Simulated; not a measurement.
# Mn2O4, PBE +U with spin-orbit coupling: a self-consistent calculation at fixed positions

Program: an electronic-structure code (development build), plane waves with its own PAW datasets. The cell is a known structure type with other elements put in, at an estimated volume. It was generated, and needn't be a real material.

## Input

Lengths are in Å, energies in eV and positions fractional. Keys for the starting density, mixing and convergence are left out.

```yaml
crystal:
  lattice:
    - [4.52424838, 0.0, 0.0]
    - [0.0, 4.52424838, 0.0]
    - [0.0, 0.0, 2.97402226]
  atoms:
    - { symbol: Mn, position: [0.0, 0.0, 0.0] }
    - { symbol: Mn, position: [0.5, 0.5, 0.5] }
    - { symbol: O, position: [0.304, 0.304, 0.0] }
    - { symbol: O, position: [0.696, 0.696, 0.0] }
    - { symbol: O, position: [0.804, 0.196, 0.5] }
    - { symbol: O, position: [0.196, 0.804, 0.5] }
kpoints:
  mp_grid: { grid: [4, 4, 6], shift: [0.0, 0.0, 0.0] }
magnetization:
  noncollinear: true
  spin_orbit: true
scf:
  occupations: { method: fermi_dirac }
hamiltonian:
  pseudopotentials: { kind: paw_fr }
  xc: pbe
  hubbard:
    projectors: all-electron-ortho-atomic
    sites: [{ species: Mn, l: d, u_eff: 2.44 }]
basis:
  ecutwfc: 420
```

## Result

- Free energy: -10060.7256 eV per cell, -1676.7876 eV per atom (its zero depends on the PAW datasets)
- Energy extrapolated to zero smearing: -10060.6560 eV per cell
- Valence electrons: 54
- k-points at the start of the run: 52 (the crystal's symmetry wasn't imposed)
- Spin: spinor wavefunctions, with every site's spin moment under 0.01 μB

Electrons near each atom are the smooth valence density's integral over a sphere (radii in Å: Mn 1.40, O 0.95). The spheres may overlap, only waves up to 11 Å⁻¹ are summed, and the values aren't ionic charges.

| Atom | Electrons |
|---|---|
| Mn 1 | 15.39 |
| Mn 2 | 15.38 |
| O 3 | 5.63 |
| O 4 | 5.63 |
| O 5 | 5.62 |
| O 6 | 5.62 |

Eigenvalues of the Hubbard occupation matrices (spin and orbital together):

- Mn 1 3d: 0.28 0.28 0.33 0.33 0.37 0.37 0.70 0.70 0.94 0.94
- Mn 2 3d: 0.28 0.28 0.35 0.35 0.38 0.38 0.63 0.63 0.96 0.96

Long-wave Fourier components of the smooth valence density, as its integral over the cell times exp(-iG·r), in electrons:

| h k l | d, Å | Re | Im |
|---|---|---|---|
| 1 1 0 | 3.199 | 23.1 | 0.00 |
| 1 -1 0 | 3.199 | 23.2 | 0.00 |
| 0 1 1 | 2.485 | 12.9 | 0.00 |
| 0 1 -1 | 2.485 | 12.9 | 0.00 |
| 1 0 1 | 2.485 | 12.9 | 0.00 |
| 1 0 -1 | 2.485 | 12.9 | 0.00 |
| 0 2 0 | 2.262 | 5.94 | 0.00 |
| 2 0 0 | 2.262 | 5.94 | 0.00 |
| 1 1 1 | 2.178 | -11.8 | 0.00 |
| 1 1 -1 | 2.178 | -11.8 | 0.00 |
| 1 -1 1 | 2.178 | 11.8 | 0.00 |
| 1 -1 -1 | 2.178 | 11.8 | 0.00 |
| 1 2 0 | 2.023 | 7.28 | 0.00 |
| 1 -2 0 | 2.023 | -7.21 | 0.00 |

A later search on this cell and these settings reached a state 602 meV per atom lower, so the state above isn't the ground state.
